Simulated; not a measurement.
# Ca16O16, PBE +U: a self-consistent calculation at fixed positions

Program: an electronic-structure code (development build), plane waves with its own PAW datasets. The cell is a crystal's, with a point defect. It was generated, and needn't be a real material.

## Input

Lengths are in Å, energies in eV and positions fractional. Keys for the starting density, mixing and convergence are left out.

```yaml
crystal:
  lattice:
    - [-4.85432814, 4.85432814, 4.85432814]
    - [4.85432814, -4.85432814, 4.85432814]
    - [4.85432814, 4.85432814, -4.85432814]
  atoms:
    - { symbol: Ca, position: [0.992456238, 0.992456238, 0.0] }
    - { symbol: Ca, position: [0.992456238, 0.25, 0.742456238] }
    - { symbol: Ca, position: [0.0, 0.5, 0.5] }
    - { symbol: Ca, position: [0.0, 0.75, 0.25] }
    - { symbol: Ca, position: [0.25, 0.992456238, 0.742456238] }
    - { symbol: Ca, position: [0.25, 0.25, 0.5] }
    - { symbol: Ca, position: [0.25, 0.507543762, 0.257543762] }
    - { symbol: Ca, position: [0.25, 0.75, 0.0] }
    - { symbol: Ca, position: [0.5, 0.0, 0.5] }
    - { symbol: Ca, position: [0.507543762, 0.25, 0.257543762] }
    - { symbol: Ca, position: [0.507543762, 0.507543762, 0.0] }
    - { symbol: Ca, position: [0.5, 0.75, 0.75] }
    - { symbol: Ca, position: [0.75, 0.0, 0.25] }
    - { symbol: Ca, position: [0.75, 0.25, 0.0] }
    - { symbol: Ca, position: [0.75, 0.5, 0.75] }
    - { symbol: Ca, position: [0.75, 0.75, 0.5] }
    - { symbol: O, position: [0.5, 0.5, 0.5] }
    - { symbol: O, position: [0.5, 0.75, 0.25] }
    - { symbol: O, position: [0.5, 0.0, 0.0] }
    - { symbol: O, position: [0.5, 0.25, 0.75] }
    - { symbol: O, position: [0.75, 0.5, 0.25] }
    - { symbol: O, position: [0.75, 0.75, 0.0] }
    - { symbol: O, position: [0.75, 0.0, 0.75] }
    - { symbol: O, position: [0.75, 0.25, 0.5] }
    - { symbol: O, position: [0.0, 0.5, 0.0] }
    - { symbol: O, position: [0.0, 0.75, 0.75] }
    - { symbol: O, position: [0.0, 0.0, 0.5] }
    - { symbol: O, position: [0.0, 0.25, 0.25] }
    - { symbol: O, position: [0.25, 0.5, 0.75] }
    - { symbol: O, position: [0.25, 0.75, 0.5] }
    - { symbol: O, position: [0.25, 0.0, 0.25] }
    - { symbol: O, position: [0.25, 0.25, 0.0], spin: 1.0 }
kpoints:
  mp_grid: { grid: [3, 3, 3], shift: [0.0, 0.0, 0.0] }
magnetization:
  spin_polarized: true
scf:
  occupations: { method: fermi_dirac }
hamiltonian:
  pseudopotentials: { kind: paw }
  xc: pbe
  hubbard:
    projectors: all-electron-ortho-atomic
    sites: [{ species: O, l: p, u_eff: 5.04 }]
basis:
  ecutwfc: 420
total_charge: 1
```

## Result

- Free energy: -38191.2699 eV per cell, -1193.4772 eV per atom (its zero depends on the PAW datasets)
- Energy extrapolated to zero smearing: -38191.2682 eV per cell
- Valence electrons: 255
- k-points at the start of the run: 14 (the crystal's symmetry wasn't imposed)
- Spin: collinear

Electrons near each atom are the smooth valence density's integral over a sphere (radii in Å: Ca 1.40, O 0.95). The spheres may overlap, only waves up to 11 Å⁻¹ are summed, and the values aren't ionic charges. The spin moments are the program's own, from other spheres that don't overlap.

| Atom | Electrons | Spin moment, μB |
|---|---|---|
| Ca 1 | 8.56 | 0.00 |
| Ca 2 | 8.56 | 0.00 |
| Ca 3 | 8.56 | 0.00 |
| Ca 4 | 8.56 | 0.00 |
| Ca 5 | 8.56 | 0.00 |
| Ca 6 | 8.56 | 0.00 |
| Ca 7 | 8.56 | 0.00 |
| Ca 8 | 8.56 | 0.00 |
| Ca 9 | 8.56 | 0.00 |
| Ca 10 | 8.56 | 0.00 |
| Ca 11 | 8.56 | 0.00 |
| Ca 12 | 8.56 | 0.00 |
| Ca 13 | 8.56 | 0.00 |
| Ca 14 | 8.56 | 0.00 |
| Ca 15 | 8.56 | 0.00 |
| Ca 16 | 8.56 | 0.00 |
| O 17 | 5.71 | 0.01 |
| O 18 | 5.71 | 0.00 |
| O 19 | 5.71 | 0.00 |
| O 20 | 5.71 | 0.01 |
| O 21 | 5.71 | 0.00 |
| O 22 | 5.73 | 0.01 |
| O 23 | 5.71 | 0.00 |
| O 24 | 5.73 | 0.01 |
| O 25 | 5.71 | 0.00 |
| O 26 | 5.71 | 0.00 |
| O 27 | 5.71 | 0.01 |
| O 28 | 5.71 | 0.01 |
| O 29 | 5.71 | 0.01 |
| O 30 | 5.73 | 0.01 |
| O 31 | 5.71 | 0.01 |
| O 32 | 5.47 | 0.85 |

Long-wave Fourier components of the smooth valence density, as its integral over the cell times exp(-iG·r), in electrons:

| h k l | d, Å | Re | Im |
|---|---|---|---|
| 0 0 1 | 6.865 | -1.89 | 0.00 |
| 0 1 0 | 6.865 | 0.00 | 1.93 |
| 0 1 -1 | 6.865 | 0.00 | 1.89 |
| 1 0 0 | 6.865 | 0.00 | 1.93 |
| 1 0 -1 | 6.865 | 0.00 | 1.89 |
| 1 -1 0 | 6.865 | -1.93 | 0.00 |
| 1 1 -1 | 4.854 | 0.36 | 0.00 |
| 1 -1 1 | 4.854 | -0.36 | 0.00 |
| 1 -1 -1 | 4.854 | -0.36 | 0.00 |
| 0 2 -1 | 3.963 | 1.58 | 0.00 |
| 1 1 0 | 3.963 | 1.60 | 0.00 |
| 1 1 -2 | 3.963 | 1.46 | 0.00 |
| 2 0 -1 | 3.963 | 1.58 | 0.00 |
| 0 1 1 | 3.963 | 0.00 | 1.58 |

This state isn't known to be the ground state.
